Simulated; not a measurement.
# Ti2Ge4, PBE: a self-consistent calculation at fixed positions

Program: an electronic-structure code (development build), plane waves with its own PAW datasets. The cell is a known structure type with other elements put in, then strained and with its atoms displaced. It was generated, and needn't be a real material.

## Input

Lengths are in Å, energies in eV and positions fractional. Keys for the starting density, mixing and convergence are left out.

```yaml
crystal:
  lattice:
    - [-4.29992, 2.494927, -0.027267]
    - [0.019808, 2.480466, 4.462539]
    - [4.30073, 2.496323, 0.01025]
  atoms:
    - { symbol: Ti, position: [0.948536, 0.026795, 0.014735] }
    - { symbol: Ti, position: [0.660174, 0.518647, 0.17408] }
    - { symbol: Ge, position: [0.628493, 0.020149, 0.25751] }
    - { symbol: Ge, position: [0.303325, 0.006958, 0.595219] }
    - { symbol: Ge, position: [0.054564, 0.513393, 0.895773] }
    - { symbol: Ge, position: [0.39677, 0.493836, 0.519708] }
kpoints:
  mp_grid: { grid: [5, 4, 5], shift: [0.0, 0.0, 0.5] }
magnetization:
  spin_polarized: false
scf:
  occupations: { method: fermi_dirac }
  lower_state_search: "off"
hamiltonian:
  pseudopotentials: { kind: paw }
  xc: pbe
basis:
  ecutwfc: 420
```

## Result

- Free energy: -22180.6197 eV per cell, -3696.7699 eV per atom (its zero depends on the PAW datasets)
- Energy extrapolated to zero smearing: -22180.5745 eV per cell
- Valence electrons: 80
- k-points at the start of the run: 51
- Spin: not polarised

Electrons near each atom are the smooth valence density's integral over a sphere (radii in Å: Ti 1.40, Ge 1.40). The spheres may overlap, only waves up to 11 Å⁻¹ are summed, and the values aren't ionic charges.

| Atom | Electrons |
|---|---|
| Ti 1 | 11.16 |
| Ti 2 | 11.09 |
| Ge 3 | 13.12 |
| Ge 4 | 13.08 |
| Ge 5 | 13.07 |
| Ge 6 | 13.15 |

Long-wave Fourier components of the smooth valence density, as its integral over the cell times exp(-iG·r), in electrons:

| h k l | d, Å | Re | Im |
|---|---|---|---|
| 0 1 0 | 4.471 | -0.12 | -1.92 |
| 1 0 -1 | 4.300 | 2.76 | 4.06 |
| 1 0 0 | 3.903 | -6.02 | -2.59 |
| 0 0 1 | 3.890 | 0.98 | -5.34 |
| 0 1 1 | 3.886 | -3.63 | -5.24 |
| 1 1 0 | 3.872 | 0.35 | 3.62 |
| 1 -1 -1 | 3.113 | -8.56 | 8.43 |
| 1 1 -1 | 3.086 | -6.42 | 6.58 |
| 1 1 1 | 2.496 | 1.09 | -1.54 |
| 1 -1 0 | 2.464 | -1.14 | 2.42 |
| 0 1 -1 | 2.455 | -1.83 | 5.66 |
| 0 2 1 | 2.451 | -3.11 | -6.81 |
| 1 2 0 | 2.441 | -2.48 | -4.56 |
| 2 0 -1 | 2.401 | 25.3 | -17.7 |

This state isn't known to be the ground state.
